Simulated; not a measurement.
# TmPt, HSE06: a self-consistent calculation at fixed positions

Program: an electronic-structure code (development build), plane waves with its own PAW datasets. The cell is a known structure type with other elements put in, at an estimated volume. It was generated, and needn't be a real material.

## Input

Lengths are in Å, energies in eV and positions fractional. Keys for the starting density, mixing and convergence are left out.

```yaml
crystal:
  lattice:
    - [3.229788, 0.0, 0.0]
    - [0.0, 3.229788, 0.0]
    - [0.0, 0.0, 4.024606]
  atoms:
    - { symbol: Tm, position: [0.0, 0.0, 0.0] }
    - { symbol: Pt, position: [0.5, 0.5, 0.5] }
kpoints:
  mp_grid: { grid: [3, 3, 3], shift: [0, 0, 0] }
magnetization:
  spin_polarized: false
scf:
  occupations: { method: gaussian, width: 0.0432 }
hamiltonian:
  pseudopotentials: { kind: paw }
  xc: hse06
basis:
  ecutwfc: 420
```

## Result

The hybrid ran on the mesh above. Its free energy and density were then corrected to a 6×6×5 mesh, by adding the change that a PBE run showed between the two meshes.

- Free energy: -25436.0744 eV per cell, -12718.0372 eV per atom (its zero depends on the PAW datasets)
- Valence electrons: 41
- k-points at the start of the run: 6
- Spin: not polarised

Electrons near each atom are the smooth valence density's integral over a sphere (radii in Å: Tm 1.40, Pt 1.40). The spheres may overlap, only waves up to 11 Å⁻¹ are summed, and the values aren't ionic charges.

| Atom | Electrons |
|---|---|
| Tm 1 | 20.83 |
| Pt 2 | 16.99 |

Long-wave Fourier components of the smooth valence density, as the integral over the cell of the density times exp(-iG·r), in electrons:

| h k l | d, Å | Re | Im |
|---|---|---|---|
| 0 0 1 | 4.025 | 4.54 | 0.00 |
| 0 1 0 | 3.230 | 4.65 | 0.00 |
| 1 0 0 | 3.230 | 4.65 | 0.00 |
| 0 1 1 | 2.519 | 22.9 | 0.00 |
| 0 1 -1 | 2.519 | 22.9 | 0.00 |
| 1 0 1 | 2.519 | 22.9 | 0.00 |
| 1 0 -1 | 2.519 | 22.9 | 0.00 |
| 1 1 0 | 2.284 | 21.0 | 0.00 |
| 1 -1 0 | 2.284 | 21.0 | 0.00 |
| 0 0 2 | 2.012 | 18.0 | 0.00 |
| 1 1 1 | 1.986 | 5.29 | 0.00 |
| 1 1 -1 | 1.986 | 5.29 | 0.00 |
| 1 -1 1 | 1.986 | 5.29 | 0.00 |
| 1 -1 -1 | 1.986 | 5.29 | 0.00 |

A later search on this cell and these settings reached a state 202 meV per atom lower, so the state above isn't the ground state. Spin polarisation was switched off, and a magnetic state may lie much lower.
